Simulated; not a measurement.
# V2O2I2, PBE0: a self-consistent calculation at fixed positions

Program: an electronic-structure code (development build), plane waves with its own PAW datasets. The cell is a known structure type with other elements put in, then strained and with its atoms displaced. It was generated, and needn't be a real material.

## Input

Lengths are in Å, energies in eV and positions fractional. Keys for the starting density, mixing and convergence are left out.

```yaml
crystal:
  lattice:
    - [3.572127, 0.053589, -0.026269]
    - [0.053589, 3.80992, -0.086828]
    - [-0.05959, -0.196964, 8.721113]
  atoms:
    - { symbol: V, position: [0.011657, 0.495891, 0.134767], spin: 2.0 }
    - { symbol: V, position: [0.507605, 0.004836, 0.865324], spin: 2.0 }
    - { symbol: O, position: [0.001468, 0.004529, 0.997706] }
    - { symbol: O, position: [0.512837, 0.501268, 0.998512] }
    - { symbol: I, position: [0.007493, 0.493092, 0.671497] }
    - { symbol: I, position: [0.495286, 0.004502, 0.338418] }
kpoints:
  mp_grid: { grid: [5, 5, 2], shift: [0, 0, 0] }
magnetization:
  spin_polarized: true
scf:
  occupations: { method: fermi_dirac, width: 0.0193 }
hamiltonian:
  pseudopotentials: { kind: paw }
  xc: pbe0
basis:
  ecutwfc: 420
```

## Result

- Free energy: -21993.8906 eV per cell, -3665.6484 eV per atom (its zero depends on the PAW datasets)
- Energy extrapolated to zero smearing: -21993.8906 eV per cell
- Valence electrons: 72
- k-points at the start of the run: 26
- Spin: collinear
- Total spin moment of the cell: about 4.0 μB

Electrons near each atom are the smooth valence density's integral over a sphere (radii in Å: V 1.40, O 0.95, I 1.40). The spheres may overlap, only waves up to 11 Å⁻¹ are summed, and the values aren't ionic charges. The spin moments are the program's own, from other spheres that don't overlap.

| Atom | Electrons | Spin moment, μB |
|---|---|---|
| V 1 | 11.66 | 1.72 |
| V 2 | 11.72 | 1.69 |
| O 3 | 5.65 | -0.10 |
| O 4 | 5.64 | -0.10 |
| I 5 | 15.15 | -0.01 |
| I 6 | 15.13 | -0.01 |

Long-wave Fourier components of the smooth valence density, as its integral over the cell times exp(-iG·r), in electrons:

| h k l | d, Å | Re | Im |
|---|---|---|---|
| 0 0 1 | 8.714 | 11.9 | 0.63 |
| 0 0 2 | 4.357 | -4.64 | 1.07 |
| 0 1 0 | 3.806 | 0.01 | -1.49 |
| 1 0 0 | 3.571 | -0.01 | -0.78 |
| 0 1 -1 | 3.547 | -0.81 | 6.39 |
| 0 1 1 | 3.431 | -0.41 | -6.28 |
| 1 0 -1 | 3.320 | 1.21 | -5.46 |
| 1 0 1 | 3.289 | -0.03 | 6.62 |
| 0 1 -2 | 2.933 | 1.13 | -32.8 |
| 0 0 3 | 2.905 | 15.2 | -1.51 |
| 0 1 2 | 2.804 | 0.96 | 32.3 |
| 1 0 -2 | 2.780 | 0.05 | 32.3 |
| 1 0 2 | 2.744 | -2.03 | -30.5 |
| 1 1 0 | 2.642 | -24.6 | 0.44 |

This state isn't known to be the ground state. A hybrid can settle in a wrong state on a partly filled d or f shell, so these values are doubtful.
